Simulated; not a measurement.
# Cu2O4Cr2, r2SCAN +U: a self-consistent calculation at fixed positions

Program: an electronic-structure code (development build), plane waves with its own PAW datasets. The cell matches entry 8104065 of the Crystallography Open Database, at 1.022 times its volume per atom.

## Input

Lengths are in Å, energies in eV and positions fractional. Keys for the starting density, mixing and convergence are left out.

```yaml
crystal:
  lattice:
    - [2.99589648, 0.0, 0.0]
    - [-1.49794824, 2.59452291, 0.0]
    - [0.0, 0.0, 11.48393406]
  atoms:
    - { symbol: Cu, position: [0.3333, 0.6667, 0.25] }
    - { symbol: Cu, position: [0.6666, 0.3333, 0.75] }
    - { symbol: O, position: [0.3333, 0.6667, 0.0881] }
    - { symbol: O, position: [0.6666, 0.3333, 0.5881] }
    - { symbol: O, position: [0.3333, 0.6667, 0.4119] }
    - { symbol: O, position: [0.6667, 0.3334, 0.9119] }
    - { symbol: Cr, position: [0.0, 0.0, 0.0] }
    - { symbol: Cr, position: [0.0, 0.0, 0.5] }
kpoints:
  mp_grid: { grid: [7, 7, 2], shift: [0.0, 0.0, 0.0] }
magnetization:
  spin_polarized: true
scf:
  occupations: { method: methfessel_paxton, width: 0.0387 }
hamiltonian:
  pseudopotentials: { kind: paw }
  xc: r2scan
  hubbard:
    projectors: all-electron-ortho-atomic
    sites:
      - { species: Cr, l: d, u_eff: 4.47 }
      - { species: Cu, l: d, u_eff: 6.04 }
      - { species: O, l: p, u_eff: 1.89 }
basis:
  ecutwfc: 500
```

## Result

- Free energy: -22296.9722 eV per cell, -2787.1215 eV per atom (its zero depends on the PAW datasets)
- Energy extrapolated to zero smearing: -22296.9722 eV per cell
- Valence electrons: 90
- k-points at the start of the run: 50
- Spin: collinear
- Total spin moment of the cell: about 6.0 μB

Electrons near each atom are the smooth valence density's integral over a sphere (radii in Å: Cu 1.40, O 0.95, Cr 1.40). The spheres may overlap, only waves up to 11 Å⁻¹ are summed, and the values aren't ionic charges. The spin moments are the program's own, from other spheres that don't overlap.

| Atom | Electrons | Spin moment, μB |
|---|---|---|
| Cu 1 | 18.92 | -0.01 |
| Cu 2 | 18.92 | -0.01 |
| O 3 | 5.84 | -0.03 |
| O 4 | 5.84 | -0.03 |
| O 5 | 5.84 | -0.03 |
| O 6 | 5.84 | -0.03 |
| Cr 7 | 13.84 | 2.54 |
| Cr 8 | 13.84 | 2.54 |

Long-wave Fourier components of the smooth valence density, as its integral over the cell times exp(-iG·r), in electrons:

| h k l | d, Å | Re | Im |
|---|---|---|---|
| 0 0 2 | 5.742 | -0.64 | 0.00 |
| 0 0 4 | 2.871 | 36.0 | 0.00 |
| 0 1 0 | 2.595 | -5.06 | 0.00 |
| 1 0 0 | 2.595 | -5.07 | -0.01 |
| 1 -1 0 | 2.595 | -5.07 | -0.01 |
| 0 1 1 | 2.531 | 30.5 | 0.00 |
| 0 1 -1 | 2.531 | -30.5 | 0.00 |
| 1 0 1 | 2.531 | -30.5 | -0.01 |
| 1 0 -1 | 2.531 | 30.5 | 0.01 |
| 1 -1 1 | 2.531 | 30.5 | 0.01 |
| 1 -1 -1 | 2.531 | -30.5 | -0.01 |
| 0 1 2 | 2.364 | 25.0 | 0.00 |
| 0 1 -2 | 2.364 | 25.0 | 0.00 |
| 1 0 2 | 2.364 | 25.0 | 0.01 |

This state isn't known to be the ground state.
